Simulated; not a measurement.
# Rh7Ge7, r2SCAN: a self-consistent calculation at fixed positions

Program: an electronic-structure code (development build), plane waves with its own PAW datasets. The system is an isolated atom, molecule or cluster in a periodic box.

## Input

Lengths are in Å, energies in eV and positions fractional. Keys for the starting density, mixing and convergence are left out.

```yaml
crystal:
  lattice:
    - [15.015063, 0.0, 0.0]
    - [0.0, 14.491216, 0.0]
    - [0.0, 0.0, 14.30317]
  atoms:
    - { symbol: Rh, position: [0.453977801, 0.591112561, 0.663333074] }
    - { symbol: Ge, position: [0.639769677, 0.556496307, 0.668476045] }
    - { symbol: Rh, position: [0.5877093, 0.640949289, 0.507953469] }
    - { symbol: Ge, position: [0.401267261, 0.67277808, 0.510661394] }
    - { symbol: Rh, position: [0.315805774, 0.535772279, 0.518902958] }
    - { symbol: Rh, position: [0.419997026, 0.391390443, 0.63217313] }
    - { symbol: Rh, position: [0.533072821, 0.32722192, 0.483368159] }
    - { symbol: Ge, position: [0.501921556, 0.500951388, 0.517436567] }
    - { symbol: Ge, position: [0.601701822, 0.359493199, 0.632651007] }
    - { symbol: Ge, position: [0.349574679, 0.363508362, 0.483540918] }
    - { symbol: Rh, position: [0.684194226, 0.462861216, 0.519984289] }
    - { symbol: Rh, position: [0.452103826, 0.581997902, 0.367118021] }
    - { symbol: Ge, position: [0.636887984, 0.547196022, 0.363529809] }
    - { symbol: Ge, position: [0.483109424, 0.412513706, 0.331523955] }
kpoints:
  mp_grid: { grid: [1, 1, 1], shift: [0.0, 0.0, 0.0] }
magnetization:
  spin_polarized: false
scf:
  occupations: { method: gaussian, width: 0.034 }
  lower_state_search: "off"
hamiltonian:
  pseudopotentials: { kind: paw }
  xc: r2scan
basis:
  ecutwfc: 500
```

## Result

- Free energy: -75011.1420 eV per cell, -5357.9387 eV per atom (its zero depends on the PAW datasets)
- Energy extrapolated to zero smearing: -75011.1325 eV per cell
- Valence electrons: 217
- k-points at the start of the run: 1
- Spin: not polarised

Electrons near each atom are the smooth valence density's integral over a sphere (radii in Å: Rh 1.40, Ge 1.40). The spheres may overlap, only waves up to 11 Å⁻¹ are summed, and the values aren't ionic charges.

| Atom | Electrons |
|---|---|
| Rh 1 | 16.00 |
| Ge 2 | 12.59 |
| Rh 3 | 16.12 |
| Ge 4 | 12.88 |
| Rh 5 | 16.08 |
| Rh 6 | 16.08 |
| Rh 7 | 16.16 |
| Ge 8 | 13.12 |
| Ge 9 | 12.81 |
| Ge 10 | 12.76 |
| Rh 11 | 16.08 |
| Rh 12 | 16.12 |
| Ge 13 | 12.65 |
| Ge 14 | 12.64 |

Long-wave Fourier components of the smooth valence density, as its integral over the cell times exp(-iG·r), in electrons:

| h k l | d, Å | Re | Im |
|---|---|---|---|
| 1 0 0 | 15.015 | -166 | 3.23 |
| 0 1 0 | 14.491 | -168 | -2.39 |
| 0 0 1 | 14.303 | -170 | 18.1 |
| 1 1 0 | 10.427 | 126 | -3.25 |
| 1 -1 0 | 10.427 | 125 | -7.73 |
| 1 0 1 | 10.356 | 124 | -10.4 |
| 1 0 -1 | 10.356 | 130 | 12.8 |
| 0 1 1 | 10.180 | 131 | -10.2 |
| 0 1 -1 | 10.180 | 126 | 15.2 |
| 1 1 1 | 8.426 | -94.3 | 9.54 |
| 1 1 -1 | 8.426 | -95.6 | -10.7 |
| 1 -1 1 | 8.426 | -89.0 | 8.16 |
| 1 -1 -1 | 8.426 | -95.2 | -1.71 |
| 2 0 0 | 7.508 | 60.0 | -0.66 |

This state isn't known to be the ground state.
